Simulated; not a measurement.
# Se, PBE: a self-consistent calculation at fixed positions

Program: an electronic-structure code (development build), plane waves with its own PAW datasets. The system is an isolated atom, molecule or cluster in a periodic box.

## Input

Lengths are in Å, energies in eV and positions fractional. Keys for the starting density, mixing and convergence are left out.

```yaml
crystal:
  lattice:
    - [9.028304, 0.0, 0.0]
    - [0.0, 11.821269, 0.0]
    - [0.0, 0.0, 10.966167]
  atoms:
    - { symbol: Se, position: [0.727125, 0.032622, 0.45097] }
kpoints:
  mp_grid: { grid: [1, 1, 1], shift: [0.0, 0.0, 0.0] }
magnetization:
  spin_polarized: false
scf:
  occupations: { method: fermi_dirac }
  lower_state_search: "off"
hamiltonian:
  pseudopotentials: { kind: paw }
  xc: pbe
basis:
  ecutwfc: 420
```

## Result

- Free energy: -5465.9660 eV per cell, -5465.9660 eV per atom (its zero depends on the PAW datasets)
- Energy extrapolated to zero smearing: -5465.7751 eV per cell
- Valence electrons: 16
- k-points at the start of the run: 1
- Spin: not polarised

Electrons near each atom are the smooth valence density's integral over a sphere (radii in Å: Se 1.40). The spheres may overlap, only waves up to 11 Å⁻¹ are summed, and the values aren't ionic charges.

| Atom | Electrons |
|---|---|
| Se 1 | 14.45 |

Long-wave Fourier components of the smooth valence density, as its integral over the cell times exp(-iG·r), in electrons:

| h k l | d, Å | Re | Im |
|---|---|---|---|
| 0 1 0 | 11.821 | 15.2 | -3.15 |
| 0 0 1 | 10.966 | -14.7 | -4.67 |
| 1 0 0 | 9.028 | -2.17 | 15.0 |
| 0 1 1 | 8.040 | -14.9 | -1.54 |
| 0 1 -1 | 8.040 | -13.0 | 7.34 |
| 1 1 0 | 7.175 | 0.90 | 14.7 |
| 1 -1 0 | 7.175 | -5.03 | 13.8 |
| 1 0 1 | 6.970 | 6.39 | -13.2 |
| 1 0 -1 | 6.970 | -2.40 | -14.4 |
| 1 1 1 | 6.004 | 3.48 | -13.8 |
| 1 1 -1 | 6.004 | -5.14 | -13.3 |
| 1 -1 1 | 6.004 | 8.69 | -11.3 |
| 1 -1 -1 | 6.004 | 0.58 | -14.2 |
| 0 2 0 | 5.911 | 13.0 | -5.65 |

This state isn't known to be the ground state.
